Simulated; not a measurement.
# W4Te7, a composed functional: a self-consistent calculation at fixed positions

Program: an electronic-structure code (development build), plane waves with its own PAW datasets. The cell is a crystal's, with a point defect. It was generated, and needn't be a real material.

## Input

Lengths are in Å, energies in eV and positions fractional. Keys for the starting density, mixing and convergence are left out.

```yaml
crystal:
  lattice:
    - [6.18217, -0.045093, 0.064838]
    - [-0.025094, 3.463385, -0.001708]
    - [0.14522, -0.006874, 13.893155]
  atoms:
    - { symbol: W, position: [0.538644, 0.997828, 0.977752] }
    - { symbol: W, position: [0.482878, 0.561055, 0.496304] }
    - { symbol: W, position: [0.886965, 0.553339, 0.00016] }
    - { symbol: W, position: [0.092099, 0.979517, 0.503447] }
    - { symbol: Te, position: [0.68092, 0.954709, 0.598184] }
    - { symbol: Te, position: [0.32359, 0.964048, 0.335964] }
    - { symbol: Te, position: [0.674665, 0.530463, 0.84164] }
    - { symbol: Te, position: [0.813622, 0.482498, 0.397898] }
    - { symbol: Te, position: [0.103534, 0.947166, 0.881384] }
    - { symbol: Te, position: [0.783846, 0.011566, 0.144852] }
    - { symbol: Te, position: [0.219915, 0.481903, 0.63715] }
kpoints:
  mp_grid: { grid: [3, 5, 2], shift: [0.0, 0.5, 0.5] }
magnetization:
  spin_polarized: false
scf:
  occupations: { method: fermi_dirac, width: 0.0258 }
  lower_state_search: "off"
hamiltonian:
  pseudopotentials: { kind: paw }
  xc:
    exchange: { pbe: { weight: 1.0, kappa: 0.46, mu: 0.2259 } }
    correlation: pbe
basis:
  ecutwfc: 420
```

## Result

- Free energy: -90308.9438 eV per cell, -8209.9040 eV per atom (its zero depends on the PAW datasets)
- Energy extrapolated to zero smearing: -90308.9371 eV per cell
- Valence electrons: 168
- k-points at the start of the run: 15
- Spin: not polarised

Electrons near each atom are the smooth valence density's integral over a sphere (radii in Å: W 1.40, Te 1.40). The spheres may overlap, only waves up to 11 Å⁻¹ are summed, and the values aren't ionic charges.

| Atom | Electrons |
|---|---|
| W 1 | 12.32 |
| W 2 | 12.94 |
| W 3 | 12.64 |
| W 4 | 12.47 |
| Te 5 | 14.48 |
| Te 6 | 14.10 |
| Te 7 | 14.32 |
| Te 8 | 14.33 |
| Te 9 | 14.25 |
| Te 10 | 14.21 |
| Te 11 | 14.36 |

Long-wave Fourier components of the smooth valence density, as its integral over the cell times exp(-iG·r), in electrons:

| h k l | d, Å | Re | Im |
|---|---|---|---|
| 0 0 1 | 13.891 | -13.9 | 11.3 |
| 0 0 2 | 6.945 | 40.2 | 15.5 |
| 1 0 0 | 6.181 | -0.77 | 19.6 |
| 1 0 1 | 5.691 | 13.3 | 20.7 |
| 1 0 -1 | 5.604 | 1.90 | 21.8 |
| 1 0 2 | 4.666 | 6.51 | 9.31 |
| 0 0 3 | 4.630 | -1.56 | 17.3 |
| 1 0 -2 | 4.570 | -4.83 | 7.52 |
| 1 0 3 | 3.744 | 7.43 | -18.8 |
| 1 0 -3 | 3.669 | -17.6 | -9.75 |
| 0 0 4 | 3.473 | -27.0 | -2.87 |
| 0 1 0 | 3.463 | 10.4 | 14.9 |
| 0 1 -1 | 3.361 | 13.3 | 12.8 |
| 0 1 1 | 3.360 | 5.45 | -13.1 |

This state isn't known to be the ground state.
